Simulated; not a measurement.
# BAs, r2SCAN with spin-orbit coupling: a self-consistent calculation at fixed positions

Program: an electronic-structure code (development build), plane waves with its own PAW datasets. The cell is strained, with displaced atoms. It was generated, and needn't be a real material.

## Input

Lengths are in Å, energies in eV and positions fractional. Keys for the starting density, mixing and convergence are left out.

```yaml
crystal:
  lattice:
    - [-0.015482, 2.342582, 2.386273]
    - [2.374784, -0.049134, 2.419925]
    - [2.388477, 2.389926, -0.062827]
  atoms:
    - { symbol: B, position: [0.012015, 0.992578, 0.000235] }
    - { symbol: As, position: [0.243457, 0.271646, 0.20782] }
kpoints:
  mp_grid: { grid: [6, 6, 6], shift: [0.0, 0.0, 0.5] }
magnetization:
  noncollinear: true
  spin_orbit: true
scf:
  occupations: { method: fermi_dirac }
hamiltonian:
  pseudopotentials: { kind: paw_fr }
  xc: r2scan
basis:
  ecutwfc: 500
```

## Result

- Free energy: -5018.1105 eV per cell, -2509.0553 eV per atom (its zero depends on the PAW datasets)
- Energy extrapolated to zero smearing: -5018.1104 eV per cell
- Valence electrons: 18
- k-points at the start of the run: 108
- Spin: spinor wavefunctions, with every site's spin moment under 0.01 μB

Electrons near each atom are the smooth valence density's integral over a sphere (radii in Å: B 1.15, As 1.40). The spheres may overlap, only waves up to 11 Å⁻¹ are summed, and the values aren't ionic charges.

| Atom | Electrons |
|---|---|
| B 1 | 3.04 |
| As 2 | 14.60 |

Long-wave Fourier components of the smooth valence density, as its integral over the cell times exp(-iG·r), in electrons:

| h k l | d, Å | Re | Im |
|---|---|---|---|
| 0 0 1 | 2.824 | 3.81 | -9.31 |
| 0 1 0 | 2.803 | 0.00 | -9.50 |
| 1 0 0 | 2.751 | 1.62 | -9.57 |
| 1 1 1 | 2.728 | -0.35 | 9.27 |
| 1 1 0 | 2.433 | -7.67 | 0.79 |
| 1 0 1 | 2.389 | -7.23 | -2.62 |
| 0 1 1 | 2.389 | -7.55 | -1.06 |
| 0 1 -1 | 1.740 | 5.88 | -2.37 |
| 1 0 -1 | 1.715 | 6.12 | -1.35 |
| 1 2 1 | 1.694 | 6.05 | 0.19 |
| 1 -1 0 | 1.690 | 5.99 | 1.02 |
| 1 1 2 | 1.689 | 5.55 | 2.47 |
| 2 1 1 | 1.672 | 5.83 | 1.20 |
| 1 1 -1 | 1.484 | -1.77 | -4.62 |

This state isn't known to be the ground state.
